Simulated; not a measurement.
# BaAg2Se2, PBE: a self-consistent calculation at fixed positions

Program: an electronic-structure code (development build), plane waves with its own PAW datasets. The cell is a known structure type with other elements put in, then strained and with its atoms displaced. It was generated, and needn't be a real material.

## Input

Lengths are in Å, energies in eV and positions fractional. Keys for the starting density, mixing and convergence are left out.

```yaml
crystal:
  lattice:
    - [4.550392, 0.001352, 0.005435]
    - [-2.274025, 3.938667, -0.007169]
    - [0.008915, -0.008431, 7.453336]
  atoms:
    - { symbol: Ba, position: [0.016418, 0.008024, 0.001723] }
    - { symbol: Ag, position: [0.335281, 0.705911, 0.616439] }
    - { symbol: Ag, position: [0.675144, 0.345479, 0.380315] }
    - { symbol: Se, position: [0.312498, 0.670016, 0.242028] }
    - { symbol: Se, position: [0.650107, 0.316677, 0.744144] }
kpoints:
  mp_grid: { grid: [5, 5, 3], shift: [0.5, 0.0, 0.5] }
magnetization:
  spin_polarized: false
scf:
  occupations: { method: fermi_dirac }
  lower_state_search: "off"
hamiltonian:
  pseudopotentials: { kind: paw }
  xc: pbe
basis:
  ecutwfc: 420
```

## Result

- Free energy: -32073.1597 eV per cell, -6414.6319 eV per atom (its zero depends on the PAW datasets)
- Energy extrapolated to zero smearing: -32073.1597 eV per cell
- Valence electrons: 80
- k-points at the start of the run: 38
- Spin: not polarised

Electrons near each atom are the smooth valence density's integral over a sphere (radii in Å: Ba 1.40, Ag 1.40, Se 1.40). The spheres may overlap, only waves up to 11 Å⁻¹ are summed, and the values aren't ionic charges.

| Atom | Electrons |
|---|---|
| Ba 1 | 7.40 |
| Ag 2 | 17.97 |
| Ag 3 | 17.96 |
| Se 4 | 15.04 |
| Se 5 | 15.05 |

Long-wave Fourier components of the smooth valence density, as its integral over the cell times exp(-iG·r), in electrons:

| h k l | d, Å | Re | Im |
|---|---|---|---|
| 0 0 1 | 7.453 | -17.7 | -0.34 |
| 1 0 0 | 3.941 | -21.5 | -1.53 |
| 1 -1 0 | 3.939 | -26.4 | -3.58 |
| 0 1 0 | 3.939 | -18.5 | 1.29 |
| 0 0 2 | 3.727 | -17.3 | -2.20 |
| 1 -1 1 | 3.487 | 20.7 | 1.63 |
| 0 1 -1 | 3.486 | 8.23 | -4.54 |
| 1 0 1 | 3.486 | 10.0 | -4.46 |
| 1 0 -1 | 3.483 | 18.4 | 1.40 |
| 0 1 1 | 3.479 | 17.3 | 2.80 |
| 1 -1 -1 | 3.478 | 11.6 | 2.40 |
| 1 -1 2 | 2.712 | 31.8 | 4.32 |
| 0 1 -2 | 2.710 | -10.1 | 3.50 |
| 1 0 2 | 2.709 | -9.19 | 1.88 |

This state isn't known to be the ground state.
